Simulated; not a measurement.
# CrS2Na, HSE06: a self-consistent calculation at fixed positions

Program: an electronic-structure code (development build), plane waves with its own PAW datasets. The cell is a known structure type with other elements put in, at an estimated volume. It was generated, and needn't be a real material.

## Input

Lengths are in Å, energies in eV and positions fractional. Keys for the starting density, mixing and convergence are left out.

```yaml
crystal:
  lattice:
    - [1.651343, 2.860209, 0.0]
    - [-1.651343, 2.860209, 0.0]
    - [0.0, -1.906803, 6.915968]
  atoms:
    - { symbol: Cr, position: [0.0, 0.0, 0.0], spin: 3.0 }
    - { symbol: S, position: [0.61, 0.61, 0.83] }
    - { symbol: Na, position: [0.83, 0.83, 0.49] }
    - { symbol: S, position: [0.4, 0.4, 0.2] }
kpoints:
  mp_grid: { grid: [6, 6, 3], shift: [0, 0, 0] }
magnetization:
  spin_polarized: true
scf:
  occupations: { method: fermi_dirac }
hamiltonian:
  pseudopotentials: { kind: paw }
  xc: hse06
basis:
  ecutwfc: 420
```

## Result

- Free energy: -6672.3610 eV per cell, -1668.0902 eV per atom (its zero depends on the PAW datasets)
- Energy extrapolated to zero smearing: -6672.3610 eV per cell
- Valence electrons: 35
- k-points at the start of the run: 34
- Spin: collinear
- Total spin moment of the cell: about 3.0 μB

Electrons near each atom are the smooth valence density's integral over a sphere (radii in Å: Cr 1.40, S 1.32, Na 1.40). The spheres may overlap, only waves up to 11 Å⁻¹ are summed, and the values aren't ionic charges. The spin moments are the program's own, from other spheres that don't overlap.

| Atom | Electrons | Spin moment, μB |
|---|---|---|
| Cr 1 | 13.91 | 2.62 |
| S 2 | 5.70 | -0.04 |
| Na 3 | 8.31 | 0.01 |
| S 4 | 5.59 | -0.02 |

Long-wave Fourier components of the smooth valence density, as the integral over the cell of the density times exp(-iG·r), in electrons:

| h k l | d, Å | Re | Im |
|---|---|---|---|
| 0 0 1 | 6.916 | 8.65 | -0.94 |
| 0 0 2 | 3.458 | 12.5 | 1.76 |
| 0 1 0 | 2.833 | 8.27 | 5.86 |
| 1 1 -1 | 2.833 | 8.27 | -5.86 |
| 1 0 0 | 2.833 | 8.27 | 5.86 |
| 0 1 -1 | 2.757 | 6.58 | -5.37 |
| 1 1 0 | 2.757 | 6.58 | 5.37 |
| 1 0 -1 | 2.757 | 6.58 | -5.37 |
| 0 1 1 | 2.505 | 2.42 | -5.16 |
| 1 1 -2 | 2.505 | 2.42 | 5.16 |
| 1 0 1 | 2.505 | 2.42 | -5.16 |
| 0 1 -2 | 2.355 | 14.2 | 5.29 |
| 1 1 1 | 2.355 | 14.2 | -5.29 |
| 1 0 -2 | 2.355 | 14.2 | 5.29 |

This state isn't known to be the ground state. A hybrid can settle in a wrong state on a partly filled d or f shell, so these values are doubtful.
